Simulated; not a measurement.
# Tl2Cl2, r2SCAN: a self-consistent calculation at fixed positions

Program: an electronic-structure code (development build), plane waves with its own PAW datasets. The cell is a known structure type with other elements put in, then strained and with its atoms displaced. It was generated, and needn't be a real material.

## Input

Lengths are in Å, energies in eV and positions fractional. Keys for the starting density, mixing and convergence are left out.

```yaml
crystal:
  lattice:
    - [0.014189, 4.687794, 0.046087]
    - [4.679375, 0.014189, -0.046163]
    - [2.403014, 2.294852, -5.572168]
  atoms:
    - { symbol: Tl, position: [0.128366, 0.127318, 0.768572] }
    - { symbol: Tl, position: [0.911368, 0.875641, 0.238758] }
    - { symbol: Cl, position: [0.360083, 0.401179, 0.293038] }
    - { symbol: Cl, position: [0.650071, 0.621488, 0.657141] }
kpoints:
  mp_grid: { grid: [4, 4, 3], shift: [0.5, 0.5, 0.0] }
magnetization:
  spin_polarized: false
scf:
  occupations: { method: gaussian, width: 0.1193 }
  lower_state_search: "off"
hamiltonian:
  pseudopotentials: { kind: paw }
  xc: r2scan
basis:
  ecutwfc: 500
```

## Result

- Free energy: -25086.5218 eV per cell, -6271.6304 eV per atom (its zero depends on the PAW datasets)
- Energy extrapolated to zero smearing: -25086.5218 eV per cell
- Valence electrons: 40
- k-points at the start of the run: 24
- Spin: not polarised

Electrons near each atom are the smooth valence density's integral over a sphere (radii in Å: Tl 1.40, Cl 1.28). The spheres may overlap, only waves up to 11 Å⁻¹ are summed, and the values aren't ionic charges.

| Atom | Electrons |
|---|---|
| Tl 1 | 11.29 |
| Tl 2 | 11.39 |
| Cl 3 | 6.22 |
| Cl 4 | 6.29 |

Long-wave Fourier components of the smooth valence density, as the integral over the cell of the density times exp(-iG·r), in electrons:

| h k l | d, Å | Re | Im |
|---|---|---|---|
| 0 0 1 | 5.571 | -2.74 | -0.84 |
| 1 0 0 | 4.351 | 8.07 | -1.65 |
| 0 1 1 | 4.345 | 11.7 | -0.65 |
| 1 0 1 | 4.290 | 8.09 | -2.45 |
| 0 1 0 | 4.283 | 5.23 | 0.39 |
| 1 1 1 | 3.322 | 22.7 | -2.01 |
| 1 -1 0 | 3.301 | 23.0 | -1.42 |
| 1 0 -1 | 2.939 | -0.76 | -0.50 |
| 0 1 2 | 2.938 | -0.95 | 2.00 |
| 1 0 2 | 2.883 | -1.98 | 3.25 |
| 0 1 -1 | 2.881 | -2.49 | -1.45 |
| 1 -1 -1 | 2.876 | -1.23 | 0.20 |
| 1 1 2 | 2.853 | -3.49 | -1.24 |
| 1 1 0 | 2.853 | 1.25 | -0.21 |

This state isn't known to be the ground state.
